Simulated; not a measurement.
# I6Cs2Pt, r2SCAN: a self-consistent calculation at fixed positions

Program: an electronic-structure code (development build), plane waves with its own PAW datasets. The cell is a slab in vacuum. It was generated, and needn't be a real material.

## Input

Lengths are in Å, energies in eV and positions fractional. Keys for the starting density, mixing and convergence are left out.

```yaml
crystal:
  lattice:
    - [8.164906, 0.0, 0.0]
    - [-4.25504, -17.289241, 0.0]
    - [0.0, 0.0, 18.95311283]
  atoms:
    - { symbol: I, position: [0.091759, 0.100721, 0.4819628] }
    - { symbol: I, position: [0.630076, 0.629549, 0.47616301] }
    - { symbol: I, position: [0.28861, 0.432984, 0.55152486] }
    - { symbol: I, position: [0.794636, 0.920763, 0.53680755] }
    - { symbol: I, position: [0.244805, 0.941722, 0.53386589] }
    - { symbol: I, position: [0.096399, 0.607437, 0.46780919] }
    - { symbol: Cs, position: [0.630655, 0.108411, 0.48430945] }
    - { symbol: Cs, position: [0.784056, 0.431357, 0.53819521] }
    - { symbol: Pt, position: [0.034686, 0.961056, 0.44847514] }
kpoints:
  mp_grid: { grid: [3, 1, 1], shift: [0.0, 0.0, 0.0] }
magnetization:
  spin_polarized: false
scf:
  occupations: { method: cold, width: 0.1214 }
  lower_state_search: "off"
hamiltonian:
  pseudopotentials: { kind: paw }
  xc: r2scan
efield:
  axis: 3
  dipole_correction: true
basis:
  ecutwfc: 500
```

## Result

- Free energy: -69078.1724 eV per cell, -7675.3525 eV per atom (its zero depends on the PAW datasets)
- Energy extrapolated to zero smearing: -69078.1732 eV per cell
- Valence electrons: 138
- k-points at the start of the run: 2
- Spin: not polarised

Electrons near each atom are the smooth valence density's integral over a sphere (radii in Å: I 1.40, Cs 1.40, Pt 1.40). The spheres may overlap, only waves up to 11 Å⁻¹ are summed, and the values aren't ionic charges.

| Atom | Electrons |
|---|---|
| I 1 | 15.14 |
| I 2 | 14.94 |
| I 3 | 15.02 |
| I 4 | 15.09 |
| I 5 | 15.14 |
| I 6 | 14.95 |
| Cs 7 | 6.67 |
| Cs 8 | 6.66 |
| Pt 9 | 17.05 |

Long-wave Fourier components of the smooth valence density, as its integral over the cell times exp(-iG·r), in electrons:

| h k l | d, Å | Re | Im |
|---|---|---|---|
| 0 0 1 | 18.953 | -132 | 0.53 |
| 0 1 0 | 17.289 | 19.6 | 15.6 |
| 0 1 1 | 12.773 | -15.5 | -18.2 |
| 0 1 -1 | 12.773 | -22.6 | -12.0 |
| 0 0 2 | 9.477 | 116 | -0.67 |
| 0 2 0 | 8.645 | 59.7 | -4.55 |
| 0 1 2 | 8.310 | 11.1 | 18.8 |
| 0 1 -2 | 8.310 | 23.9 | 8.33 |
| 1 -1 0 | 7.964 | 34.9 | -3.44 |
| 1 0 0 | 7.928 | 29.1 | -13.4 |
| 0 2 1 | 7.865 | -72.3 | 8.54 |
| 0 2 -1 | 7.865 | -41.1 | 2.55 |
| 1 -1 1 | 7.342 | -37.6 | 2.05 |
| 1 -1 -1 | 7.342 | -28.8 | 4.82 |

This state isn't known to be the ground state.
